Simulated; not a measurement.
# Ga, PBE: a self-consistent calculation at fixed positions

Program: an electronic-structure code (development build), plane waves with its own PAW datasets. The system is an isolated atom, molecule or cluster in a periodic box.

## Input

Lengths are in Å, energies in eV and positions fractional. Keys for the starting density, mixing and convergence are left out.

```yaml
crystal:
  lattice:
    - [8.665732, 0.0, 0.0]
    - [0.0, 9.493767, 0.0]
    - [0.0, 0.0, 8.62119]
  atoms:
    - { symbol: Ga, position: [0.16331, 0.791294, 0.381795] }
kpoints:
  mp_grid: { grid: [1, 1, 1], shift: [0.0, 0.0, 0.0] }
magnetization:
  spin_polarized: false
scf:
  occupations: { method: fermi_dirac }
  lower_state_search: "off"
hamiltonian:
  pseudopotentials: { kind: paw }
  xc: pbe
basis:
  ecutwfc: 420
```

## Result

- Free energy: -3780.3632 eV per cell, -3780.3632 eV per atom (its zero depends on the PAW datasets)
- Energy extrapolated to zero smearing: -3780.2282 eV per cell
- Valence electrons: 13
- k-points at the start of the run: 1
- Spin: not polarised

Electrons near each atom are the smooth valence density's integral over a sphere (radii in Å: Ga 1.40). The spheres may overlap, only waves up to 11 Å⁻¹ are summed, and the values aren't ionic charges.

| Atom | Electrons |
|---|---|
| Ga 1 | 11.49 |

Long-wave Fourier components of the smooth valence density, as its integral over the cell times exp(-iG·r), in electrons:

| h k l | d, Å | Re | Im |
|---|---|---|---|
| 0 1 0 | 9.494 | 3.16 | 11.9 |
| 1 0 0 | 8.666 | 6.33 | -10.5 |
| 0 0 1 | 8.621 | -9.00 | -8.26 |
| 1 1 0 | 6.400 | 11.2 | 3.28 |
| 1 -1 0 | 6.400 | -8.10 | -8.41 |
| 0 1 1 | 6.382 | 5.42 | -10.3 |
| 0 1 -1 | 6.382 | -9.84 | -6.29 |
| 1 0 1 | 6.112 | -11.1 | 3.24 |
| 1 0 -1 | 6.112 | 2.28 | 11.4 |
| 1 1 1 | 5.139 | -5.74 | -9.52 |
| 1 1 -1 | 5.139 | -9.97 | 4.91 |
| 1 -1 1 | 5.139 | 0.27 | 11.1 |
| 1 -1 -1 | 5.139 | 11.1 | 0.68 |
| 0 2 0 | 4.747 | -9.41 | 5.38 |

This state isn't known to be the ground state.
